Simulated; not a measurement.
# ThC2, r2SCAN: a self-consistent calculation at fixed positions

Program: an electronic-structure code (development build), plane waves with its own PAW datasets. The cell is a known structure type with other elements put in, then strained and with its atoms displaced. It was generated, and needn't be a real material.

## Input

Lengths are in Å, energies in eV and positions fractional. Keys for the starting density, mixing and convergence are left out.

```yaml
crystal:
  lattice:
    - [0.038566, 3.984294, -0.014143]
    - [3.891283, 0.038566, -0.085804]
    - [2.036203, 2.023178, -3.255601]
  atoms:
    - { symbol: Th, position: [0.003187, 0.022157, 0.040726] }
    - { symbol: C, position: [0.396048, 0.420018, 0.185497] }
    - { symbol: C, position: [0.619986, 0.648244, 0.744859] }
kpoints:
  mp_grid: { grid: [5, 6, 6], shift: [0.5, 0.5, 0.0] }
magnetization:
  spin_polarized: false
scf:
  occupations: { method: fermi_dirac }
  lower_state_search: "off"
hamiltonian:
  pseudopotentials: { kind: paw }
  xc: r2scan
basis:
  ecutwfc: 500
```

## Result

- Free energy: -13748.2373 eV per cell, -4582.7458 eV per atom (its zero depends on the PAW datasets)
- Energy extrapolated to zero smearing: -13748.2149 eV per cell
- Valence electrons: 20
- k-points at the start of the run: 90
- Spin: not polarised

Electrons near each atom are the smooth valence density's integral over a sphere (radii in Å: Th 1.40, C 1.06). The spheres may overlap, only waves up to 11 Å⁻¹ are summed, and the values aren't ionic charges.

| Atom | Electrons |
|---|---|
| Th 1 | 8.57 |
| C 2 | 4.01 |
| C 3 | 4.12 |

Long-wave Fourier components of the smooth valence density, as the integral over the cell of the density times exp(-iG·r), in electrons:

| h k l | d, Å | Re | Im |
|---|---|---|---|
| 1 0 1 | 3.393 | 0.53 | -2.02 |
| 0 1 1 | 3.391 | 0.24 | -1.88 |
| 1 0 0 | 3.373 | 0.71 | 0.11 |
| 0 1 0 | 3.260 | 0.66 | 0.21 |
| 0 0 1 | 3.203 | 4.74 | -0.94 |
| 1 1 1 | 2.810 | 7.56 | -1.56 |
| 1 -1 0 | 2.756 | 7.49 | 1.10 |
| 1 1 2 | 2.152 | 1.73 | -0.81 |
| 1 -1 -1 | 2.117 | 1.76 | 0.45 |
| 1 1 0 | 2.075 | 1.56 | -0.32 |
| 1 -1 1 | 2.062 | 1.59 | 0.01 |
| 2 0 1 | 1.992 | 3.31 | -0.02 |
| 0 2 1 | 1.944 | 2.93 | -0.91 |
| 0 1 2 | 1.908 | 1.62 | -0.23 |

This state isn't known to be the ground state.
